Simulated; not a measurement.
# Se6Ge4Sn2, a composed functional: a self-consistent calculation at fixed positions

Program: an electronic-structure code (development build), plane waves with its own PAW datasets. The cell is a known structure type with other elements put in, at an estimated volume. It was generated, and needn't be a real material.

## Input

Lengths are in Å, energies in eV and positions fractional. Keys for the starting density, mixing and convergence are left out.

```yaml
crystal:
  lattice:
    - [0.0, 6.639325, 0.0]
    - [6.501598, -3.319663, 0.0]
    - [1.574992, 3.319663, -8.03441]
  atoms:
    - { symbol: Se, position: [0.9242, 0.1219, 0.2735] }
    - { symbol: Se, position: [0.0758, 0.8781, 0.7265] }
    - { symbol: Se, position: [0.2547, 0.5, 0.5] }
    - { symbol: Se, position: [0.7453, 0.5, 0.5] }
    - { symbol: Ge, position: [0.2186, 0.3031, 0.8659] }
    - { symbol: Ge, position: [0.7814, 0.6969, 0.1341] }
    - { symbol: Sn, position: [0.0671, 0.4465, 0.3123] }
    - { symbol: Sn, position: [0.9329, 0.5535, 0.6877] }
    - { symbol: Ge, position: [0.6264, 0.9348, 0.682] }
    - { symbol: Ge, position: [0.3736, 0.0652, 0.318] }
    - { symbol: Se, position: [0.3019, 0.6898, 0.086] }
    - { symbol: Se, position: [0.6981, 0.3102, 0.914] }
kpoints:
  mp_grid: { grid: [4, 3, 3], shift: [0.0, 0.5, 0.0] }
magnetization:
  spin_polarized: false
scf:
  occupations: { method: fermi_dirac }
  lower_state_search: "off"
hamiltonian:
  pseudopotentials: { kind: paw }
  xc: { exchange: { rpbe: 0.11, pbe: 0.89 }, correlation: pbe }
basis:
  ecutwfc: 420
```

## Result

- Free energy: -62041.6975 eV per cell, -5170.1415 eV per atom (its zero depends on the PAW datasets)
- Energy extrapolated to zero smearing: -62041.5669 eV per cell
- Valence electrons: 180
- k-points at the start of the run: 19
- Spin: not polarised

Electrons near each atom are the smooth valence density's integral over a sphere (radii in Å: Se 1.40, Ge 1.40, Sn 1.40). The spheres may overlap, only waves up to 11 Å⁻¹ are summed, and the values aren't ionic charges.

| Atom | Electrons |
|---|---|
| Se 1 | 15.17 |
| Se 2 | 15.17 |
| Se 3 | 15.31 |
| Se 4 | 15.31 |
| Ge 5 | 12.23 |
| Ge 6 | 12.23 |
| Sn 7 | 13.09 |
| Sn 8 | 13.09 |
| Ge 9 | 12.21 |
| Ge 10 | 12.21 |
| Se 11 | 15.13 |
| Se 12 | 15.13 |

Long-wave Fourier components of the smooth valence density, as its integral over the cell times exp(-iG·r), in electrons:

| h k l | d, Å | Re | Im |
|---|---|---|---|
| 0 0 1 | 8.034 | -11.9 | 0.00 |
| 0 1 0 | 6.380 | -26.8 | 0.00 |
| 1 0 1 | 5.696 | -16.2 | 0.00 |
| 1 -1 0 | 5.696 | -16.2 | 0.00 |
| 0 1 1 | 5.543 | 5.52 | 0.00 |
| 1 0 0 | 5.378 | 23.7 | 0.00 |
| 1 -1 1 | 5.378 | 23.7 | 0.00 |
| 0 1 -1 | 4.585 | 13.5 | 0.00 |
| 1 0 2 | 4.150 | -15.5 | 0.00 |
| 1 -1 -1 | 4.150 | -15.5 | 0.00 |
| 0 0 2 | 4.017 | -17.7 | 0.00 |
| 1 -1 2 | 3.798 | -0.65 | 0.00 |
| 1 0 -1 | 3.798 | -0.65 | 0.00 |
| 0 1 2 | 3.739 | 10.7 | 0.00 |

This state isn't known to be the ground state.
